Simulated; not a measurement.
# Ru4Te4, PBE: a self-consistent calculation at fixed positions

Program: an electronic-structure code (development build), plane waves with its own PAW datasets. The cell is disordered. It was generated, and needn't be a real material.

## Input

Lengths are in Å, energies in eV and positions fractional. Keys for the starting density, mixing and convergence are left out.

```yaml
crystal:
  lattice:
    - [5.042912, 0.423544, -0.48708]
    - [-0.560309, 5.704273, 0.111951]
    - [1.414161, -0.275726, 5.706693]
  atoms:
    - { symbol: Ru, position: [0.166126, 0.954633, 0.933394] }
    - { symbol: Ru, position: [0.647008, 0.120642, 0.073913] }
    - { symbol: Ru, position: [0.611161, 0.523947, 0.687952] }
    - { symbol: Ru, position: [0.313285, 0.152359, 0.502156] }
    - { symbol: Te, position: [0.442015, 0.66489, 0.18566] }
    - { symbol: Te, position: [0.971234, 0.425929, 0.300266] }
    - { symbol: Te, position: [0.086673, 0.476837, 0.843823] }
    - { symbol: Te, position: [0.859517, 0.886608, 0.436665] }
kpoints:
  mp_grid: { grid: [4, 3, 3], shift: [0.5, 0.5, 0.5] }
magnetization:
  spin_polarized: false
scf:
  occupations: { method: gaussian, width: 0.0539 }
  lower_state_search: "off"
hamiltonian:
  pseudopotentials: { kind: paw }
  xc: pbe
basis:
  ecutwfc: 420
```

## Result

- Free energy: -51426.6772 eV per cell, -6428.3346 eV per atom (its zero depends on the PAW datasets)
- Energy extrapolated to zero smearing: -51426.6670 eV per cell
- Valence electrons: 128
- k-points at the start of the run: 18
- Spin: not polarised

Electrons near each atom are the smooth valence density's integral over a sphere (radii in Å: Ru 1.40, Te 1.40). The spheres may overlap, only waves up to 11 Å⁻¹ are summed, and the values aren't ionic charges.

| Atom | Electrons |
|---|---|
| Ru 1 | 14.86 |
| Ru 2 | 14.87 |
| Ru 3 | 15.01 |
| Ru 4 | 14.91 |
| Te 5 | 14.14 |
| Te 6 | 14.30 |
| Te 7 | 14.22 |
| Te 8 | 14.11 |

Long-wave Fourier components of the smooth valence density, as its integral over the cell times exp(-iG·r), in electrons:

| h k l | d, Å | Re | Im |
|---|---|---|---|
| 0 0 1 | 5.819 | 2.07 | -6.80 |
| 0 1 0 | 5.725 | -4.42 | -2.44 |
| 1 0 0 | 5.033 | 3.15 | -3.55 |
| 0 1 -1 | 4.186 | 0.43 | 10.4 |
| 1 0 1 | 4.104 | 6.28 | -5.05 |
| 0 1 1 | 3.984 | 4.27 | -5.20 |
| 1 -1 0 | 3.796 | 0.98 | -2.07 |
| 1 1 0 | 3.764 | -4.63 | -5.77 |
| 1 0 -1 | 3.566 | -9.18 | -7.58 |
| 1 -1 1 | 3.404 | -8.68 | 20.0 |
| 1 1 1 | 3.271 | 20.1 | 1.84 |
| 1 1 -1 | 3.060 | 11.4 | -1.19 |
| 1 -1 -1 | 2.995 | -39.6 | -2.82 |
| 0 0 2 | 2.910 | 3.78 | 6.19 |

This state isn't known to be the ground state.
